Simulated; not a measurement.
# O2H2Na2, PBE: a self-consistent calculation at fixed positions

Program: an electronic-structure code (development build), plane waves with its own PAW datasets. The cell is disordered. It was generated, and needn't be a real material.

## Input

Lengths are in Å, energies in eV and positions fractional. Keys for the starting density, mixing and convergence are left out.

```yaml
crystal:
  lattice:
    - [3.739323, 0.404693, 0.686699]
    - [0.733854, 4.068522, -0.024556]
    - [-0.724968, 0.003529, 4.801799]
  atoms:
    - { symbol: O, position: [0.511797, 0.264997, 0.448069] }
    - { symbol: O, position: [0.279781, 0.837487, 0.285395] }
    - { symbol: H, position: [0.613653, 0.23467, 0.753544] }
    - { symbol: H, position: [0.80463, 0.952434, 0.287797] }
    - { symbol: Na, position: [0.979203, 0.409611, 0.160088] }
    - { symbol: Na, position: [0.386077, 0.793802, 0.775547] }
kpoints:
  mp_grid: { grid: [5, 5, 4], shift: [0.0, 0.5, 0.5] }
magnetization:
  spin_polarized: false
scf:
  occupations: { method: fermi_dirac }
  lower_state_search: "off"
hamiltonian:
  pseudopotentials: { kind: paw }
  xc: pbe
basis:
  ecutwfc: 420
```

## Result

- Free energy: -4135.0791 eV per cell, -689.1799 eV per atom (its zero depends on the PAW datasets)
- Energy extrapolated to zero smearing: -4135.0548 eV per cell
- Valence electrons: 32
- k-points at the start of the run: 50
- Spin: not polarised

Electrons near each atom are the smooth valence density's integral over a sphere (radii in Å: O 0.95, H 0.66, Na 1.40). The spheres may overlap, only waves up to 11 Å⁻¹ are summed, and the values aren't ionic charges.

| Atom | Electrons |
|---|---|
| O 1 | 5.36 |
| O 2 | 5.40 |
| H 3 | 0.53 |
| H 4 | 0.45 |
| Na 5 | 8.36 |
| Na 6 | 8.30 |

Long-wave Fourier components of the smooth valence density, as its integral over the cell times exp(-iG·r), in electrons:

| h k l | d, Å | Re | Im |
|---|---|---|---|
| 0 0 1 | 4.849 | -1.23 | -6.07 |
| 0 1 0 | 3.969 | -1.22 | 1.91 |
| 1 0 0 | 3.671 | -4.51 | -7.34 |
| 1 1 0 | 3.170 | 2.41 | -8.13 |
| 0 1 -1 | 3.137 | 3.33 | -1.50 |
| 0 1 1 | 3.010 | -9.17 | 6.41 |
| 1 0 1 | 2.988 | 7.94 | -8.73 |
| 1 0 -1 | 2.869 | 5.78 | 9.18 |
| 1 1 1 | 2.657 | -2.62 | -2.46 |
| 1 1 -1 | 2.650 | -4.24 | -10.2 |
| 0 0 2 | 2.425 | -9.43 | 0.36 |
| 1 -1 0 | 2.385 | -13.9 | 0.93 |
| 1 -1 1 | 2.186 | -5.65 | 7.19 |
| 0 1 -2 | 2.109 | 2.18 | -13.7 |

This state isn't known to be the ground state.
